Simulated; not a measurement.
# F6CuSn, r2SCAN: a self-consistent calculation at fixed positions

Program: an electronic-structure code (development build), plane waves with its own PAW datasets. The cell is strained, with displaced atoms. It was generated, and needn't be a real material.

## Input

Lengths are in Å, energies in eV and positions fractional. Keys for the starting density, mixing and convergence are left out.

```yaml
crystal:
  lattice:
    - [2.611327, 4.390019, 0.067276]
    - [-2.676539, 4.427669, 0.156614]
    - [-2.735025, 1.604512, 4.541186]
  atoms:
    - { symbol: F, position: [0.406984, 0.561727, 0.249112] }
    - { symbol: F, position: [0.024472, 0.184664, 0.232868] }
    - { symbol: F, position: [0.82193, 0.768838, 0.253555] }
    - { symbol: F, position: [0.575644, 0.424502, 0.757516] }
    - { symbol: F, position: [0.003822, 0.811649, 0.754731] }
    - { symbol: F, position: [0.210668, 0.231483, 0.757686] }
    - { symbol: Cu, position: [0.48134, 0.033907, 0.467511], spin: -3.0 }
    - { symbol: Sn, position: [0.002427, 0.985893, 0.024573] }
kpoints:
  mp_grid: { grid: [4, 5, 4], shift: [0.5, 0.0, 0.0] }
magnetization:
  spin_polarized: true
scf:
  occupations: { method: fermi_dirac }
  lower_state_search: "off"
hamiltonian:
  pseudopotentials: { kind: paw }
  xc: r2scan
basis:
  ecutwfc: 500
```

## Result

- Free energy: -17526.8037 eV per cell, -2190.8505 eV per atom (its zero depends on the PAW datasets)
- Valence electrons: 75
- Spin: collinear
- Total spin moment of the cell: about -1.0 μB

Electrons near each atom are the smooth valence density's integral over a sphere (radii in Å: F 0.96, Cu 1.40, Sn 1.40). The spheres may overlap, only waves up to 11 Å⁻¹ are summed, and the values aren't ionic charges. The spin moments are the program's own, from other spheres that don't overlap.

| Atom | Electrons | Spin moment, μB |
|---|---|---|
| F 1 | 6.78 | -0.05 |
| F 2 | 6.75 | -0.03 |
| F 3 | 6.84 | -0.01 |
| F 4 | 6.71 | -0.06 |
| F 5 | 6.67 | -0.07 |
| F 6 | 6.70 | -0.04 |
| Cu 7 | 17.57 | -0.74 |
| Sn 8 | 13.27 | 0.00 |

Long-wave Fourier components of the smooth valence density, as its integral over the cell times exp(-iG·r), in electrons:

| h k l | d, Å | Re | Im |
|---|---|---|---|
| 0 0 1 | 4.453 | -4.42 | -4.74 |
| 0 1 1 | 4.390 | 0.22 | -1.42 |
| 1 0 0 | 4.265 | 0.04 | -4.18 |
| 1 1 0 | 4.121 | -0.75 | 4.28 |
| 1 1 1 | 3.766 | 20.3 | 0.75 |
| 1 0 -1 | 3.741 | 20.7 | 0.92 |
| 0 1 0 | 3.671 | 19.4 | -2.90 |
| 0 1 2 | 2.769 | 24.3 | 0.62 |
| 1 0 1 | 2.679 | 24.4 | 1.56 |
| 1 -1 -1 | 2.643 | 6.23 | 2.90 |
| 1 1 -1 | 2.598 | 24.0 | -3.28 |
| 1 2 1 | 2.581 | 7.86 | 0.40 |
| 2 1 0 | 2.552 | 7.85 | 0.52 |
| 1 1 2 | 2.338 | -10.9 | -7.38 |

This state isn't known to be the ground state.
